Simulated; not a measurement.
# RuTm, PBE: a self-consistent calculation at fixed positions

Program: an electronic-structure code (development build), plane waves with its own PAW datasets. The cell is a known structure type with other elements put in, then strained and with its atoms displaced. It was generated, and needn't be a real material.

## Input

Lengths are in Å, energies in eV and positions fractional. Keys for the starting density, mixing and convergence are left out.

```yaml
crystal:
  lattice:
    - [3.437406, 0.008873, 0.026994]
    - [0.008873, 3.45585, 0.064222]
    - [0.026994, 0.064222, 3.414145]
  atoms:
    - { symbol: Ru, position: [0.01748, 0.012459, 0.987401] }
    - { symbol: Tm, position: [0.523602, 0.512832, 0.486637] }
kpoints:
  mp_grid: { grid: [5, 5, 5], shift: [0.0, 0.5, 0.5] }
magnetization:
  spin_polarized: false
scf:
  occupations: { method: fermi_dirac }
  lower_state_search: "off"
hamiltonian:
  pseudopotentials: { kind: paw }
  xc: pbe
basis:
  ecutwfc: 420
```

## Result

- Free energy: -18790.0827 eV per cell, -9395.0414 eV per atom (its zero depends on the PAW datasets)
- Energy extrapolated to zero smearing: -18789.8910 eV per cell
- Valence electrons: 39
- k-points at the start of the run: 63
- Spin: not polarised

Electrons near each atom are the smooth valence density's integral over a sphere (radii in Å: Ru 1.40, Tm 1.40). The spheres may overlap, only waves up to 11 Å⁻¹ are summed, and the values aren't ionic charges.

| Atom | Electrons |
|---|---|
| Ru 1 | 14.95 |
| Tm 2 | 21.00 |

Long-wave Fourier components of the smooth valence density, as its integral over the cell times exp(-iG·r), in electrons:

| h k l | d, Å | Re | Im |
|---|---|---|---|
| 0 1 0 | 3.454 | -6.08 | 0.52 |
| 1 0 0 | 3.437 | -5.99 | 1.32 |
| 0 0 1 | 3.412 | -6.08 | -0.56 |
| 0 1 1 | 2.474 | 21.7 | 0.05 |
| 1 1 0 | 2.442 | 21.0 | -4.56 |
| 1 0 1 | 2.441 | 21.4 | -1.12 |
| 1 -1 0 | 2.431 | 21.3 | -1.17 |
| 1 0 -1 | 2.403 | 20.6 | -4.54 |
| 0 1 -1 | 2.383 | 20.7 | -3.38 |
| 1 1 1 | 2.022 | -5.76 | 1.05 |
| 1 -1 -1 | 1.994 | -5.73 | 1.11 |
| 1 -1 1 | 1.966 | -5.81 | 0.08 |
| 1 1 -1 | 1.952 | -5.44 | 2.02 |
| 0 2 0 | 1.727 | 14.0 | -2.26 |

This state isn't known to be the ground state.
